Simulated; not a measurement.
# CdN3H9, r2SCAN: a self-consistent calculation at fixed positions

Program: an electronic-structure code (development build), plane waves with its own PAW datasets. The system is an isolated atom, molecule or cluster in a periodic box.

## Input

Lengths are in Å, energies in eV and positions fractional. Keys for the starting density, mixing and convergence are left out.

```yaml
crystal:
  lattice:
    - [13.412348, 0.0, 0.0]
    - [0.0, 13.412348, 0.0]
    - [0.0, 0.0, 13.412348]
  atoms:
    - { symbol: Cd, position: [0.5, 0.5, 0.5] }
    - { symbol: "N", position: [0.657490653, 0.5, 0.5] }
    - { symbol: H, position: [0.68486841, 0.5, 0.570950392] }
    - { symbol: H, position: [0.68486841, 0.438555158, 0.464524804] }
    - { symbol: H, position: [0.68486841, 0.561444842, 0.464524804] }
    - { symbol: "N", position: [0.421254673, 0.636390907, 0.5] }
    - { symbol: H, position: [0.407565795, 0.660100739, 0.570950392] }
    - { symbol: H, position: [0.460778589, 0.69082316, 0.464524804] }
    - { symbol: H, position: [0.354353001, 0.629378318, 0.464524804] }
    - { symbol: "N", position: [0.421254673, 0.363609093, 0.5] }
    - { symbol: H, position: [0.407565795, 0.339899261, 0.570950392] }
    - { symbol: H, position: [0.354353001, 0.370621682, 0.464524804] }
    - { symbol: H, position: [0.460778589, 0.30917684, 0.464524804] }
kpoints:
  mp_grid: { grid: [1, 1, 1], shift: [0.0, 0.0, 0.0] }
magnetization:
  spin_polarized: false
scf:
  occupations: { method: gaussian, width: 0.1965 }
  lower_state_search: "off"
hamiltonian:
  pseudopotentials: { kind: paw }
  xc: r2scan
basis:
  ecutwfc: 500
```

## Result

- Free energy: -9565.7907 eV per cell, -735.8301 eV per atom (its zero depends on the PAW datasets)
- Energy extrapolated to zero smearing: -9565.7906 eV per cell
- Valence electrons: 44
- k-points at the start of the run: 1
- Spin: not polarised

Electrons near each atom are the smooth valence density's integral over a sphere (radii in Å: Cd 1.40, N 1.02, H 0.66). The spheres may overlap, only waves up to 11 Å⁻¹ are summed, and the values aren't ionic charges.

| Atom | Electrons |
|---|---|
| Cd 1 | 19.00 |
| N 2 | 5.52 |
| H 3 | 0.95 |
| H 4 | 0.95 |
| H 5 | 0.95 |
| N 6 | 5.52 |
| H 7 | 0.95 |
| H 8 | 0.95 |
| H 9 | 0.95 |
| N 10 | 5.52 |
| H 11 | 0.95 |
| H 12 | 0.95 |
| H 13 | 0.95 |

Long-wave Fourier components of the smooth valence density, as its integral over the cell times exp(-iG·r), in electrons:

| h k l | d, Å | Re | Im |
|---|---|---|---|
| 0 0 1 | 13.412 | -42.3 | -0.03 |
| 0 1 0 | 13.412 | -36.6 | 0.00 |
| 1 0 0 | 13.412 | -36.6 | -0.94 |
| 0 1 1 | 9.484 | 35.4 | -0.02 |
| 0 1 -1 | 9.484 | 35.4 | 0.02 |
| 1 0 1 | 9.484 | 35.4 | 0.89 |
| 1 0 -1 | 9.484 | 35.4 | 0.92 |
| 1 1 0 | 9.484 | 30.6 | -1.70 |
| 1 -1 0 | 9.484 | 30.6 | -1.70 |
| 1 1 1 | 7.744 | -29.6 | 1.68 |
| 1 1 -1 | 7.744 | -29.7 | 1.59 |
| 1 -1 1 | 7.744 | -29.6 | 1.68 |
| 1 -1 -1 | 7.744 | -29.7 | 1.59 |
| 0 0 2 | 6.706 | 38.3 | 0.19 |

This state isn't known to be the ground state.
